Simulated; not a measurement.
# ZrC, r2SCAN: a self-consistent calculation at fixed positions

Program: an electronic-structure code (development build), plane waves with its own PAW datasets. The cell is a known structure type with other elements put in, at an estimated volume. It was generated, and needn't be a real material.

## Input

Lengths are in Å, energies in eV and positions fractional. Keys for the starting density, mixing and convergence are left out.

```yaml
crystal:
  lattice:
    - [0.0, 2.140951, 2.140951]
    - [2.140951, 0.0, 2.140951]
    - [2.140951, 2.140951, 0.0]
  atoms:
    - { symbol: Zr, position: [0.0, 0.0, 0.0] }
    - { symbol: C, position: [0.5, 0.5, 0.5] }
kpoints:
  mp_grid: { grid: [7, 7, 7], shift: [0.0, 0.0, 0.0] }
magnetization:
  spin_polarized: false
scf:
  occupations: { method: fermi_dirac, width: 0.0504 }
  lower_state_search: "off"
hamiltonian:
  pseudopotentials: { kind: paw }
  xc: r2scan
basis:
  ecutwfc: 500
```

## Result

- Free energy: -4446.8475 eV per cell, -2223.4237 eV per atom (its zero depends on the PAW datasets)
- Energy extrapolated to zero smearing: -4446.8467 eV per cell
- Valence electrons: 16
- k-points at the start of the run: 20
- Spin: not polarised

Electrons near each atom are the smooth valence density's integral over a sphere (radii in Å: Zr 1.40, C 1.06). The spheres may overlap, only waves up to 11 Å⁻¹ are summed, and the values aren't ionic charges.

| Atom | Electrons |
|---|---|
| Zr 1 | 11.19 |
| C 2 | 4.33 |

Long-wave Fourier components of the smooth valence density, as its integral over the cell times exp(-iG·r), in electrons:

| h k l | d, Å | Re | Im |
|---|---|---|---|
| 0 0 1 | 2.472 | 2.69 | 0.00 |
| 0 1 0 | 2.472 | 2.69 | 0.00 |
| 1 0 0 | 2.472 | 2.69 | 0.00 |
| 1 1 1 | 2.472 | 2.69 | 0.00 |
| 0 1 1 | 2.141 | 5.18 | 0.00 |
| 1 0 1 | 2.141 | 5.18 | 0.00 |
| 1 1 0 | 2.141 | 5.18 | 0.00 |
| 0 1 -1 | 1.514 | 1.94 | 0.00 |
| 1 0 -1 | 1.514 | 1.94 | 0.00 |
| 1 1 2 | 1.514 | 1.94 | 0.00 |
| 1 2 1 | 1.514 | 1.94 | 0.00 |
| 1 -1 0 | 1.514 | 1.94 | 0.00 |
| 2 1 1 | 1.514 | 1.94 | 0.00 |
| 0 1 2 | 1.291 | 0.49 | 0.00 |

This state isn't known to be the ground state.
